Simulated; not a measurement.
# Br5La2, a composed functional +U: a self-consistent calculation at fixed positions

Program: an electronic-structure code (development build), plane waves with its own PAW datasets. The cell is a crystal's, with a point defect. It was generated, and needn't be a real material.

## Input

Lengths are in Å, energies in eV and positions fractional. Keys for the starting density, mixing and convergence are left out.

```yaml
crystal:
  lattice:
    - [8.027983, -0.041838, -0.064655]
    - [-4.050225, 7.137714, 0.086842]
    - [-0.036626, 0.035659, 4.622597]
  atoms:
    - { symbol: Br, position: [0.397171, 0.312112, 0.218092] }
    - { symbol: Br, position: [0.102337, 0.401587, 0.745423] }
    - { symbol: Br, position: [0.720315, 0.106833, 0.281178] }
    - { symbol: Br, position: [0.602292, 0.698827, 0.775782] }
    - { symbol: Br, position: [0.314346, 0.927595, 0.722187] }
    - { symbol: La, position: [0.354738, 0.667886, 0.274802] }
    - { symbol: La, position: [0.654763, 0.316866, 0.792483] }
kpoints:
  mp_grid: { grid: [3, 3, 4], shift: [0.0, 0.5, 0.5] }
magnetization:
  spin_polarized: false
scf:
  occupations: { method: methfessel_paxton, width: 0.2291 }
  lower_state_search: "off"
hamiltonian:
  pseudopotentials: { kind: paw }
  xc: { exchange: r2scan, correlation: pbe }
  hubbard:
    projectors: all-electron-ortho-atomic
    sites: [{ species: La, l: f, u_eff: 7.98 }]
total_charge: 1
basis:
  ecutwfc: 500
```

## Result

- Free energy: -26510.0284 eV per cell, -3787.1469 eV per atom (its zero depends on the PAW datasets)
- Energy extrapolated to zero smearing: -26510.0284 eV per cell
- Valence electrons: 56
- k-points at the start of the run: 18
- Spin: not polarised

Electrons near each atom are the smooth valence density's integral over a sphere (radii in Å: Br 1.40, La 1.40). The spheres may overlap, only waves up to 11 Å⁻¹ are summed, and the values aren't ionic charges.

| Atom | Electrons |
|---|---|
| Br 1 | 6.15 |
| Br 2 | 6.11 |
| Br 3 | 6.12 |
| Br 4 | 6.16 |
| Br 5 | 6.12 |
| La 6 | 7.92 |
| La 7 | 7.92 |

Eigenvalues of the Hubbard occupation matrices (for one spin):

- La 6 4f: 0.00 0.00 0.00 0.01 0.01 0.01 0.01
- La 7 4f: 0.00 0.00 0.00 0.00 0.01 0.01 0.01

Long-wave Fourier components of the smooth valence density, as its integral over the cell times exp(-iG·r), in electrons:

| h k l | d, Å | Re | Im |
|---|---|---|---|
| 0 1 0 | 7.116 | -6.45 | -4.89 |
| 1 -1 0 | 7.022 | -8.46 | 6.84 |
| 1 0 0 | 6.962 | -18.3 | -3.05 |
| 0 0 1 | 4.622 | 0.53 | 4.94 |
| 1 -2 0 | 4.102 | 3.48 | -6.77 |
| 1 1 0 | 4.066 | 7.14 | -0.01 |
| 2 -1 0 | 4.013 | 0.67 | 3.05 |
| 0 1 1 | 3.903 | -2.10 | -4.22 |
| 1 -1 -1 | 3.899 | -4.38 | -0.06 |
| 1 0 -1 | 3.862 | 2.03 | -1.10 |
| 0 1 -1 | 3.849 | -1.69 | 0.25 |
| 1 0 1 | 3.839 | -4.38 | 4.56 |
| 1 -1 1 | 3.823 | 8.38 | -4.38 |
| 0 2 0 | 3.558 | -7.13 | 2.73 |

This state isn't known to be the ground state.
